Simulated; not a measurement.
# Mn2Te2S, a composed functional: a self-consistent calculation at fixed positions

Program: an electronic-structure code (development build), plane waves with its own PAW datasets. The cell is a known structure type with other elements put in, then strained and with its atoms displaced. It was generated, and needn't be a real material.

## Input

Lengths are in Å, energies in eV and positions fractional. Keys for the starting density, mixing and convergence are left out.

```yaml
crystal:
  lattice:
    - [3.802289, 0.062736, 0.034749]
    - [-1.846814, 3.330828, -0.039701]
    - [-1.801885, 1.029157, 9.580236]
  atoms:
    - { symbol: Mn, position: [0.098539, 0.873501, 0.323527], spin: 4.5 }
    - { symbol: Mn, position: [0.88773, 0.097226, 0.676175], spin: 4.5 }
    - { symbol: Te, position: [0.699721, 0.295847, 0.150721], spin: 0.0 }
    - { symbol: Te, position: [0.299527, 0.728969, 0.859384], spin: 0.0 }
    - { symbol: S, position: [0.507558, 0.512799, 0.496434], spin: 0.0 }
kpoints:
  mp_grid: { grid: [5, 5, 2], shift: [0, 0, 0] }
magnetization:
  spin_polarized: true
scf:
  occupations: { method: fermi_dirac }
hamiltonian:
  pseudopotentials: { kind: paw }
  xc: { preset: r2scan0, exx: 0.306 }
basis:
  ecutwfc: 500
```

## Result

- Free energy: -22703.1124 eV per cell, -4540.6225 eV per atom (its zero depends on the PAW datasets)
- Energy extrapolated to zero smearing: -22703.1075 eV per cell
- Valence electrons: 68
- k-points at the start of the run: 26
- Spin: collinear
- Total spin moment of the cell: about 8.0 μB

Electrons near each atom are the smooth valence density's integral over a sphere (radii in Å: Mn 1.40, Te 1.40, S 1.32). The spheres may overlap, only waves up to 11 Å⁻¹ are summed, and the values aren't ionic charges. The spin moments are the program's own, from other spheres that don't overlap.

| Atom | Electrons | Spin moment, μB |
|---|---|---|
| Mn 1 | 13.82 | 4.48 |
| Mn 2 | 13.74 | 4.54 |
| Te 3 | 14.10 | -0.40 |
| Te 4 | 14.07 | -0.44 |
| S 5 | 5.30 | -0.05 |

Long-wave Fourier components of the smooth valence density, as its integral over the cell times exp(-iG·r), in electrons:

| h k l | d, Å | Re | Im |
|---|---|---|---|
| 0 0 1 | 9.603 | 0.02 | -0.72 |
| 0 0 2 | 4.802 | -17.3 | 0.60 |
| 0 1 0 | 3.343 | 9.19 | 2.14 |
| 1 0 0 | 3.337 | 7.73 | 0.88 |
| 0 1 1 | 3.263 | -9.88 | 2.28 |
| 1 0 -1 | 3.262 | -11.6 | -0.67 |
| 1 -1 -1 | 3.234 | 11.2 | -1.16 |
| 0 0 3 | 3.201 | -0.33 | 1.60 |
| 1 -1 0 | 3.197 | -9.77 | -1.50 |
| 0 1 -1 | 3.061 | -3.89 | -2.62 |
| 1 0 1 | 3.052 | -5.15 | -1.23 |
| 1 -1 -2 | 2.948 | -2.89 | 2.80 |
| 1 0 -2 | 2.888 | -37.0 | -1.58 |
| 0 1 2 | 2.886 | -37.9 | 0.51 |

This state isn't known to be the ground state.
